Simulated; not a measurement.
# Cu2S2, PBE: a self-consistent calculation at fixed positions

Program: an electronic-structure code (development build), plane waves with its own PAW datasets. The cell is a crystal's, with a point defect. It was generated, and needn't be a real material.

## Input

Lengths are in Å, energies in eV and positions fractional. Keys for the starting density, mixing and convergence are left out.

```yaml
crystal:
  lattice:
    - [0.05131, 3.833056, 0.0167]
    - [3.850653, 0.05131, 0.006203]
    - [1.939996, 1.912605, -6.78908]
  atoms:
    - { symbol: Cu, position: [0.756674, 0.251653, 0.507245] }
    - { symbol: Cu, position: [0.246242, 0.757214, 0.487727] }
    - { symbol: S, position: [0.362651, 0.367018, 0.278037] }
    - { symbol: S, position: [0.624093, 0.6447, 0.717751] }
kpoints:
  mp_grid: { grid: [5, 5, 3], shift: [0.0, 0.5, 0.5] }
magnetization:
  spin_polarized: false
scf:
  occupations: { method: fermi_dirac }
  lower_state_search: "off"
hamiltonian:
  pseudopotentials: { kind: paw }
  xc: pbe
basis:
  ecutwfc: 420
```

## Result

- Free energy: -15054.3283 eV per cell, -3763.5821 eV per atom (its zero depends on the PAW datasets)
- Energy extrapolated to zero smearing: -15054.2547 eV per cell
- Valence electrons: 50
- k-points at the start of the run: 38
- Spin: not polarised

Electrons near each atom are the smooth valence density's integral over a sphere (radii in Å: Cu 1.40, S 1.32). The spheres may overlap, only waves up to 11 Å⁻¹ are summed, and the values aren't ionic charges.

| Atom | Electrons |
|---|---|
| Cu 1 | 18.51 |
| Cu 2 | 18.51 |
| S 3 | 5.17 |
| S 4 | 5.17 |

Long-wave Fourier components of the smooth valence density, as the integral over the cell of the density times exp(-iG·r), in electrons:

| h k l | d, Å | Re | Im |
|---|---|---|---|
| 0 0 1 | 6.800 | -37.5 | -0.59 |
| 0 1 0 | 3.707 | -3.88 | 0.15 |
| 0 1 1 | 3.701 | -2.96 | 0.09 |
| 1 0 0 | 3.697 | -3.63 | -0.20 |
| 1 0 1 | 3.680 | -6.97 | -0.24 |
| 0 0 2 | 3.400 | 24.6 | 0.81 |
| 1 0 -1 | 2.939 | 5.03 | 0.10 |
| 0 1 -1 | 2.939 | 2.08 | -0.12 |
| 0 1 2 | 2.930 | 1.33 | -0.06 |
| 1 0 2 | 2.914 | 8.84 | 0.40 |
| 1 1 1 | 2.753 | -23.4 | 0.67 |
| 1 -1 0 | 2.680 | -23.3 | -0.19 |
| 1 1 0 | 2.559 | 26.3 | -1.00 |
| 1 1 2 | 2.544 | 25.5 | -0.18 |

This state isn't known to be the ground state.
